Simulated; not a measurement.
# Br6C2H2, a composed functional: a self-consistent calculation at fixed positions

Program: an electronic-structure code (development build), plane waves with its own PAW datasets. The cell is strained, with displaced atoms. It was generated, and needn't be a real material.

## Input

Lengths are in Å, energies in eV and positions fractional. Keys for the starting density, mixing and convergence are left out.

```yaml
crystal:
  lattice:
    - [3.121879, 5.807591, -0.071315]
    - [-3.099669, 5.794768, -0.050159]
    - [-0.024376, -0.080805, 7.149087]
  atoms:
    - { symbol: Br, position: [0.705817, 0.922318, 0.005385] }
    - { symbol: Br, position: [0.052666, 0.635732, 0.496686] }
    - { symbol: Br, position: [0.363234, 0.699351, 0.016236] }
    - { symbol: Br, position: [0.313726, 0.055161, 0.491478] }
    - { symbol: Br, position: [0.939389, 0.351279, 0.994455] }
    - { symbol: Br, position: [0.622494, 0.305609, 0.492718] }
    - { symbol: C, position: [0.660174, 0.679925, 0.084209] }
    - { symbol: C, position: [0.347364, 0.311435, 0.585125] }
    - { symbol: H, position: [0.670019, 0.663704, 0.23191] }
    - { symbol: H, position: [0.329852, 0.325562, 0.738425] }
kpoints:
  mp_grid: { grid: [2, 2, 2], shift: [0, 0, 0] }
magnetization:
  spin_polarized: false
scf:
  occupations: { method: cold, width: 0.137 }
hamiltonian:
  pseudopotentials: { kind: paw }
  xc:
    exchange: pbe
    correlation: pbe
    exx: { coeff: 0.42, omega: 0.217 }
basis:
  ecutwfc: 420
```

## Result

The hybrid ran on the mesh above. Its free energy and density were then corrected to a 4×4×3 mesh, by adding the change that a PBE run showed between the two meshes.

- Free energy: -17250.6824 eV per cell, -1725.0682 eV per atom (its zero depends on the PAW datasets)
- Valence electrons: 52
- k-points at the start of the run: 8
- Spin: not polarised

Electrons near each atom are the smooth valence density's integral over a sphere (radii in Å: Br 1.40, C 1.06, H 0.66). The spheres may overlap, only waves up to 11 Å⁻¹ are summed, and the values aren't ionic charges.

| Atom | Electrons |
|---|---|
| Br 1 | 6.24 |
| Br 2 | 6.12 |
| Br 3 | 6.18 |
| Br 4 | 6.19 |
| Br 5 | 6.12 |
| Br 6 | 6.19 |
| C 7 | 4.06 |
| C 8 | 3.97 |
| H 9 | 0.92 |
| H 10 | 0.85 |

Long-wave Fourier components of the smooth valence density, as its integral over the cell times exp(-iG·r), in electrons:

| h k l | d, Å | Re | Im |
|---|---|---|---|
| 0 0 1 | 7.148 | 0.00 | -1.29 |
| 1 1 0 | 5.800 | -5.47 | -0.07 |
| 1 0 0 | 5.492 | -5.21 | 0.21 |
| 0 1 0 | 5.474 | -3.93 | 0.39 |
| 1 1 -1 | 4.553 | 4.28 | -10.1 |
| 1 1 1 | 4.457 | -3.01 | -10.7 |
| 1 0 -1 | 4.389 | -2.52 | 8.90 |
| 0 1 -1 | 4.355 | -4.36 | 9.87 |
| 0 1 1 | 4.337 | 4.36 | 9.69 |
| 1 0 1 | 4.321 | 4.08 | 9.97 |
| 0 0 2 | 3.574 | 22.7 | -4.94 |
| 2 1 0 | 3.290 | -2.87 | -0.38 |
| 1 2 0 | 3.278 | -3.04 | -0.63 |
| 1 -1 0 | 3.111 | -1.84 | -0.42 |

This state isn't known to be the ground state.
